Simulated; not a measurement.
# ErSnPd2CaAuSb, r2SCAN: a self-consistent calculation at fixed positions

Program: an electronic-structure code (development build), plane waves with its own PAW datasets. The cell is a stack of two films. It was generated, and needn't be a real material.

## Input

Lengths are in Å, energies in eV and positions fractional. Keys for the starting density, mixing and convergence are left out.

```yaml
crystal:
  lattice:
    - [4.707215, -0.052888, -0.062922]
    - [2.307805, 4.055099, -0.014026]
    - [-0.111922, 0.035809, 8.429329]
  atoms:
    - { symbol: Er, position: [0.56561, 0.725251, 0.18584] }
    - { symbol: Sn, position: [0.202115, 0.435711, 0.39121] }
    - { symbol: Pd, position: [0.862239, 0.052653, 0.252141] }
    - { symbol: Pd, position: [0.20581, 0.446756, 0.06298] }
    - { symbol: Ca, position: [0.36674, 0.854169, 0.573484] }
    - { symbol: Au, position: [0.642294, 0.17879, 0.671227] }
    - { symbol: Sb, position: [0.977653, 0.557236, 0.805517] }
kpoints:
  mp_grid: { grid: [5, 5, 2], shift: [0.5, 0.0, 0.0] }
magnetization:
  spin_polarized: false
scf:
  occupations: { method: fermi_dirac, width: 0.0531 }
  lower_state_search: standard
hamiltonian:
  pseudopotentials: { kind: paw }
  xc: r2scan
basis:
  ecutwfc: 500
```

## Result

- Free energy: -53593.0518 eV per cell, -7656.1503 eV per atom (its zero depends on the PAW datasets)
- Energy extrapolated to zero smearing: -53592.9566 eV per cell
- Valence electrons: 116
- k-points at the start of the run: 26
- Spin: not polarised

Electrons near each atom are the smooth valence density's integral over a sphere (radii in Å: Er 1.40, Sn 1.40, Pd 1.40, Ca 1.40, Au 1.40, Sb 1.40). The spheres may overlap, only waves up to 11 Å⁻¹ are summed, and the values aren't ionic charges.

| Atom | Electrons |
|---|---|
| Er 1 | 20.13 |
| Sn 2 | 12.42 |
| Pd 3 | 17.35 |
| Pd 4 | 17.51 |
| Ca 5 | 8.70 |
| Au 6 | 17.95 |
| Sb 7 | 13.23 |

Long-wave Fourier components of the smooth valence density, as its integral over the cell times exp(-iG·r), in electrons:

| h k l | d, Å | Re | Im |
|---|---|---|---|
| 0 0 1 | 8.427 | 1.67 | -17.9 |
| 0 0 2 | 4.213 | -26.5 | -23.0 |
| 1 0 0 | 4.116 | -2.41 | 1.99 |
| 0 1 0 | 4.081 | -11.7 | -0.11 |
| 1 1 0 | 4.037 | -9.95 | 18.6 |
| 1 0 -1 | 3.739 | 9.98 | -4.52 |
| 0 1 1 | 3.684 | -4.16 | 5.67 |
| 1 1 -1 | 3.668 | -2.44 | 3.47 |
| 0 1 -1 | 3.661 | -27.2 | 9.68 |
| 1 0 1 | 3.659 | 3.63 | -0.73 |
| 1 1 1 | 3.615 | -20.1 | -5.65 |
| 1 0 -2 | 2.985 | -7.58 | -55.4 |
| 0 1 2 | 2.943 | -9.26 | -13.2 |
| 1 1 -2 | 2.943 | -2.31 | 9.05 |

This state isn't known to be the ground state.
